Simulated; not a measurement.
# PSb, r2SCAN: a self-consistent calculation at fixed positions

Program: an electronic-structure code (development build), plane waves with its own PAW datasets. The cell is a crystal's, with a point defect. It was generated, and needn't be a real material.

## Input

Lengths are in Å, energies in eV and positions fractional. Keys for the starting density, mixing and convergence are left out.

```yaml
crystal:
  lattice:
    - [1.976908, 3.442091, 0.009558]
    - [-2.000165, 3.455519, 0.010328]
    - [0.007061, -2.288901, 3.535888]
  atoms:
    - { symbol: P, position: [0.048215, 0.996422, 0.062238] }
    - { symbol: Sb, position: [0.501684, 0.502373, 0.467204] }
kpoints:
  mp_grid: { grid: [6, 6, 5], shift: [0.0, 0.5, 0.5] }
magnetization:
  spin_polarized: false
scf:
  occupations: { method: fermi_dirac }
  lower_state_search: "off"
hamiltonian:
  pseudopotentials: { kind: paw }
  xc: r2scan
basis:
  ecutwfc: 500
```

## Result

- Free energy: -7258.0269 eV per cell, -3629.0134 eV per atom (its zero depends on the PAW datasets)
- Energy extrapolated to zero smearing: -7258.0224 eV per cell
- Valence electrons: 20
- k-points at the start of the run: 90
- Spin: not polarised

Electrons near each atom are the smooth valence density's integral over a sphere (radii in Å: P 1.39, Sb 1.40). The spheres may overlap, only waves up to 11 Å⁻¹ are summed, and the values aren't ionic charges.

| Atom | Electrons |
|---|---|
| P 1 | 4.35 |
| Sb 2 | 12.97 |

Long-wave Fourier components of the smooth valence density, as its integral over the cell times exp(-iG·r), in electrons:

| h k l | d, Å | Re | Im |
|---|---|---|---|
| 0 0 1 | 3.542 | -7.55 | -2.92 |
| 0 1 0 | 3.289 | -7.36 | 0.18 |
| 1 1 -1 | 3.275 | -7.12 | 2.39 |
| 1 0 0 | 3.271 | -7.45 | -0.51 |
| 1 1 0 | 2.901 | 10.1 | -0.69 |
| 0 1 -1 | 2.893 | 9.85 | -1.18 |
| 1 0 -1 | 2.881 | 9.94 | -1.67 |
| 0 1 1 | 2.110 | 6.52 | 1.01 |
| 1 0 1 | 2.104 | 6.40 | 0.93 |
| 1 1 -2 | 2.099 | 5.96 | -2.41 |
| 1 2 -1 | 1.996 | 5.94 | -1.39 |
| 1 -1 0 | 1.988 | 6.06 | -0.06 |
| 2 1 -1 | 1.985 | 5.90 | -1.44 |
| 1 1 1 | 1.814 | -5.09 | -0.97 |

This state isn't known to be the ground state.
